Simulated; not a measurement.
# O6Bi2TeMg, a composed functional: a self-consistent calculation at fixed positions

Program: an electronic-structure code (development build), plane waves with its own PAW datasets. The cell is a known structure type with other elements put in, at an estimated volume. It was generated, and needn't be a real material.

## Input

Lengths are in Å, energies in eV and positions fractional. Keys for the starting density, mixing and convergence are left out.

```yaml
crystal:
  lattice:
    - [0.0, 4.083703, 4.083703]
    - [4.083703, 0.0, 4.083703]
    - [4.083703, 4.083703, 0.0]
  atoms:
    - { symbol: O, position: [0.7392, 0.2608, 0.2608] }
    - { symbol: O, position: [0.2608, 0.7392, 0.2608] }
    - { symbol: O, position: [0.2608, 0.7392, 0.7392] }
    - { symbol: O, position: [0.7392, 0.2608, 0.7392] }
    - { symbol: O, position: [0.2608, 0.2608, 0.7392] }
    - { symbol: O, position: [0.7392, 0.7392, 0.2608] }
    - { symbol: Bi, position: [0.25, 0.25, 0.25] }
    - { symbol: Bi, position: [0.75, 0.75, 0.75] }
    - { symbol: Te, position: [0.5, 0.5, 0.5] }
    - { symbol: Mg, position: [0.0, 0.0, 0.0] }
kpoints:
  mp_grid: { grid: [2, 2, 2], shift: [0, 0, 0] }
magnetization:
  spin_polarized: false
scf:
  occupations: { method: gaussian, width: 0.1029 }
hamiltonian:
  pseudopotentials: { kind: paw }
  xc: { exchange: pbe, correlation: pbe, exx: { coeff: 0.357 } }
basis:
  ecutwfc: 420
```

## Result

The hybrid ran on the mesh above. Its free energy and density were then corrected to a 4×4×4 mesh, by adding the change that a PBE run showed between the two meshes.

- Free energy: -37101.6596 eV per cell, -3710.1660 eV per atom (its zero depends on the PAW datasets)
- Valence electrons: 92
- k-points at the start of the run: 3
- Spin: not polarised

Electrons near each atom are the smooth valence density's integral over a sphere (radii in Å: O 0.95, Bi 1.40, Te 1.40, Mg 1.40). The spheres may overlap, only waves up to 11 Å⁻¹ are summed, and the values aren't ionic charges.

| Atom | Electrons |
|---|---|
| O 1 | 5.72 |
| O 2 | 5.72 |
| O 3 | 5.72 |
| O 4 | 5.72 |
| O 5 | 5.72 |
| O 6 | 5.72 |
| Bi 7 | 12.37 |
| Bi 8 | 12.37 |
| Te 9 | 15.10 |
| Mg 10 | 9.36 |

Long-wave Fourier components of the smooth valence density, as its integral over the cell times exp(-iG·r), in electrons:

| h k l | d, Å | Re | Im |
|---|---|---|---|
| 0 0 1 | 4.715 | -6.03 | 0.00 |
| 0 1 0 | 4.715 | -6.03 | 0.00 |
| 1 0 0 | 4.715 | -6.03 | 0.00 |
| 1 1 1 | 4.715 | -6.03 | 0.00 |
| 0 1 1 | 4.084 | 9.57 | 0.00 |
| 1 0 1 | 4.084 | 9.57 | 0.00 |
| 1 1 0 | 4.084 | 9.57 | 0.00 |
| 0 1 -1 | 2.888 | 22.0 | 0.00 |
| 1 0 -1 | 2.888 | 22.0 | 0.00 |
| 1 1 2 | 2.888 | 22.0 | 0.00 |
| 1 -1 0 | 2.888 | 22.0 | 0.00 |
| 1 2 1 | 2.888 | 22.0 | 0.00 |
| 2 1 1 | 2.888 | 22.0 | 0.00 |
| 0 1 2 | 2.463 | -0.65 | 0.00 |

This state isn't known to be the ground state.
